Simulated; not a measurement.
# NiCl2N2H4, LDA +U: a self-consistent calculation at fixed positions

Program: an electronic-structure code (development build), plane waves with its own PAW datasets. The cell is a known structure type with other elements put in, at an estimated volume. It was generated, and needn't be a real material.

## Input

Lengths are in Å, energies in eV and positions fractional. Keys for the starting density, mixing and convergence are left out.

```yaml
crystal:
  lattice:
    - [3.68737091, 4.37965503, 0.0]
    - [3.68737091, -4.37965503, 0.0]
    - [0.5538175, 0.0, -3.63194891]
  atoms:
    - { symbol: Ni, position: [0.0, 0.0, 0.0] }
    - { symbol: Cl, position: [0.24089, 0.24089, 0.4415] }
    - { symbol: Cl, position: [0.75911, 0.75911, 0.5585] }
    - { symbol: "N", position: [0.24432, 0.75568, 0.0] }
    - { symbol: "N", position: [0.75568, 0.24432, 0.0] }
    - { symbol: H, position: [0.408189, 0.786764, 0.889308] }
    - { symbol: H, position: [0.213236, 0.591811, 0.110692] }
    - { symbol: H, position: [0.591811, 0.213236, 0.110692] }
    - { symbol: H, position: [0.786764, 0.408189, 0.889308] }
kpoints:
  mp_grid: { grid: [3, 3, 5], shift: [0.5, 0.5, 0.5] }
magnetization:
  spin_polarized: true
scf:
  occupations: { method: fermi_dirac }
hamiltonian:
  pseudopotentials: { kind: paw }
  xc: lda
  hubbard:
    projectors: all-electron-ortho-atomic
    sites:
      - { species: Ni, l: d, u_eff: 2.73 }
      - { species: Cl, l: p, u_eff: 0.0 }
    v: [{ species: [Ni, Cl], l: [d, p], v: 0.81, r_cut: 3.004 }]
basis:
  ecutwfc: 420
```

## Result

- Free energy: -8669.7692 eV per cell, -963.3077 eV per atom (its zero depends on the PAW datasets)
- Energy extrapolated to zero smearing: -8669.7525 eV per cell
- Valence electrons: 46
- k-points at the start of the run: 16
- Spin: collinear
- Total spin moment of the cell: about 3.9 μB

Electrons near each atom are the smooth valence density's integral over a sphere (radii in Å: Ni 1.38, Cl 1.28, N 1.02, H 0.66). The spheres may overlap, only waves up to 11 Å⁻¹ are summed, and the values aren't ionic charges. The spin moments are the program's own, from other spheres that don't overlap.

| Atom | Electrons | Spin moment, μB |
|---|---|---|
| Ni 1 | 17.17 | 1.54 |
| Cl 2 | 6.13 | 0.19 |
| Cl 3 | 6.13 | 0.19 |
| N 4 | 5.11 | 0.21 |
| N 5 | 5.11 | 0.21 |
| H 6 | 1.05 | 0.00 |
| H 7 | 1.05 | 0.00 |
| H 8 | 1.05 | 0.00 |
| H 9 | 1.05 | 0.00 |

Long-wave Fourier components of the smooth valence density, as its integral over the cell times exp(-iG·r), in electrons:

| h k l | d, Å | Re | Im |
|---|---|---|---|
| 0 1 0 | 5.604 | 16.3 | 0.00 |
| 1 0 0 | 5.604 | 16.3 | 0.00 |
| 1 -1 0 | 4.380 | 15.1 | 0.00 |
| 1 1 0 | 3.645 | 14.4 | 0.00 |
| 0 0 1 | 3.632 | 16.0 | 0.00 |
| 0 1 1 | 3.223 | 10.1 | 0.00 |
| 1 0 1 | 3.223 | 10.1 | 0.00 |
| 0 1 -1 | 2.898 | 15.3 | 0.00 |
| 1 0 -1 | 2.898 | 15.3 | 0.00 |
| 0 2 0 | 2.802 | -0.07 | 0.00 |
| 2 0 0 | 2.802 | -0.07 | 0.00 |
| 1 -1 1 | 2.796 | -0.35 | 0.00 |
| 1 -1 -1 | 2.796 | -0.35 | 0.00 |
| 1 1 1 | 2.792 | 26.8 | 0.00 |

This state isn't known to be the ground state.
